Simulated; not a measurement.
# Sc2H4Ca, PBE: a self-consistent calculation at fixed positions

Program: an electronic-structure code (development build), plane waves with its own PAW datasets. The cell is a crystal's, with a point defect. It was generated, and needn't be a real material.

## Input

Lengths are in Å, energies in eV and positions fractional. Keys for the starting density, mixing and convergence are left out.

```yaml
crystal:
  lattice:
    - [-2.614015, 5.497056, 2.668036]
    - [2.763992, 0.079996, 2.658021]
    - [2.803165, 2.822692, 0.040822]
  atoms:
    - { symbol: Sc, position: [0.012209, 0.989044, 0.993265] }
    - { symbol: Sc, position: [0.501551, 0.514141, 0.989066] }
    - { symbol: H, position: [0.121254, 0.459042, 0.22423] }
    - { symbol: H, position: [0.624343, 0.88358, 0.229074] }
    - { symbol: H, position: [0.409659, 0.193753, 0.707893] }
    - { symbol: H, position: [0.883558, 0.613089, 0.714499] }
    - { symbol: Ca, position: [0.245098, 0.787476, 0.509485] }
kpoints:
  mp_grid: { grid: [3, 6, 6], shift: [0.0, 0.5, 0.0] }
magnetization:
  spin_polarized: false
scf:
  occupations: { method: fermi_dirac }
  lower_state_search: "off"
hamiltonian:
  pseudopotentials: { kind: paw }
  xc: pbe
basis:
  ecutwfc: 420
```

## Result

- Free energy: -6150.0458 eV per cell, -878.5780 eV per atom (its zero depends on the PAW datasets)
- Energy extrapolated to zero smearing: -6149.9542 eV per cell
- Valence electrons: 36
- k-points at the start of the run: 54
- Spin: not polarised

Electrons near each atom are the smooth valence density's integral over a sphere (radii in Å: Sc 1.40, H 0.66, Ca 1.40). The spheres may overlap, only waves up to 11 Å⁻¹ are summed, and the values aren't ionic charges.

| Atom | Electrons |
|---|---|
| Sc 1 | 9.68 |
| Sc 2 | 9.61 |
| H 3 | 0.66 |
| H 4 | 0.62 |
| H 5 | 0.63 |
| H 6 | 0.63 |
| Ca 7 | 9.10 |

Long-wave Fourier components of the smooth valence density, as its integral over the cell times exp(-iG·r), in electrons:

| h k l | d, Å | Re | Im |
|---|---|---|---|
| 1 0 0 | 6.193 | 0.17 | -8.96 |
| 0 1 1 | 3.354 | -1.32 | -5.03 |
| 1 0 1 | 3.334 | 0.17 | 5.38 |
| 1 1 1 | 3.209 | 7.68 | 1.60 |
| 0 1 0 | 3.193 | 0.90 | 6.90 |
| 0 0 1 | 3.145 | 7.11 | 1.02 |
| 2 0 0 | 3.097 | 7.46 | -1.55 |
| 1 -1 0 | 3.089 | 6.84 | -2.02 |
| 2 0 1 | 2.764 | 14.5 | -0.59 |
| 1 -1 -1 | 2.744 | 14.1 | 0.68 |
| 1 1 0 | 2.640 | 13.9 | -0.87 |
| 2 1 1 | 2.520 | 1.64 | 4.57 |
| 2 -1 0 | 2.472 | -1.85 | 2.92 |
| 1 0 -1 | 2.466 | -0.30 | 4.36 |

This state isn't known to be the ground state.
